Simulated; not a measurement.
# Co3S2Zn2, r2SCAN +U: a self-consistent calculation at fixed positions

Program: an electronic-structure code (development build), plane waves with its own PAW datasets. The cell is a known structure type with other elements put in, at an estimated volume. It was generated, and needn't be a real material.

## Input

Lengths are in Å, energies in eV and positions fractional. Keys for the starting density, mixing and convergence are left out.

```yaml
crystal:
  lattice:
    - [2.53496357, 4.39068267, 0.0]
    - [-2.53496357, 4.39068267, 0.0]
    - [0.0, -2.92711875, 4.14099916]
  atoms:
    - { symbol: Co, position: [0.0, 0.0, 0.5], spin: 3.0 }
    - { symbol: Co, position: [0.5, 0.0, 0.5], spin: 3.0 }
    - { symbol: Co, position: [0.0, 0.5, 0.5], spin: 3.0 }
    - { symbol: S, position: [0.283, 0.283, 0.849], spin: 0.0 }
    - { symbol: S, position: [0.717, 0.717, 0.151], spin: 0.0 }
    - { symbol: Zn, position: [0.5, 0.5, 0.5], spin: 0.0 }
    - { symbol: Zn, position: [0.0, 0.0, 0.0], spin: 0.0 }
kpoints:
  mp_grid: { grid: [4, 4, 4], shift: [0.0, 0.0, 0.0] }
magnetization:
  spin_polarized: true
scf:
  occupations: { method: cold, width: 0.1181 }
hamiltonian:
  pseudopotentials: { kind: paw }
  xc: r2scan
  hubbard:
    projectors: all-electron-ortho-atomic
    sites: [{ species: Co, l: d, u_eff: 4.26 }]
basis:
  ecutwfc: 500
```

## Result

- Free energy: -23852.0837 eV per cell, -3407.4405 eV per atom (its zero depends on the PAW datasets)
- Energy extrapolated to zero smearing: -23852.0839 eV per cell
- Valence electrons: 87
- k-points at the start of the run: 13
- Spin: collinear
- Total spin moment of the cell: about 4.7 μB

Electrons near each atom are the smooth valence density's integral over a sphere (radii in Å: Co 1.39, S 1.32, Zn 1.40). The spheres may overlap, only waves up to 11 Å⁻¹ are summed, and the values aren't ionic charges. The spin moments are the program's own, from other spheres that don't overlap.

| Atom | Electrons | Spin moment, μB |
|---|---|---|
| Co 1 | 17.49 | 1.56 |
| Co 2 | 17.49 | 1.56 |
| Co 3 | 17.49 | 1.56 |
| S 4 | 5.99 | -0.01 |
| S 5 | 5.99 | -0.01 |
| Zn 6 | 11.35 | -0.02 |
| Zn 7 | 11.35 | -0.09 |

Long-wave Fourier components of the smooth valence density, as its integral over the cell times exp(-iG·r), in electrons:

| h k l | d, Å | Re | Im |
|---|---|---|---|
| 0 0 1 | 4.141 | -38.5 | 0.00 |
| 1 1 -1 | 4.140 | 12.8 | 0.00 |
| 0 1 0 | 4.140 | 12.8 | 0.00 |
| 1 0 0 | 4.140 | 12.8 | 0.00 |
| 1 1 0 | 3.585 | -1.37 | 0.00 |
| 0 1 -1 | 3.585 | -1.37 | 0.00 |
| 1 0 -1 | 3.585 | -1.37 | 0.00 |
| 1 1 -2 | 2.535 | 6.18 | 0.00 |
| 0 1 1 | 2.535 | 6.18 | 0.00 |
| 1 0 1 | 2.535 | 6.18 | 0.00 |
| 1 2 -1 | 2.535 | 7.58 | 0.00 |
| 2 1 -1 | 2.535 | 7.58 | 0.00 |
| 1 -1 0 | 2.535 | 7.58 | 0.00 |
| 1 1 1 | 2.162 | 8.15 | 0.00 |

This state isn't known to be the ground state.
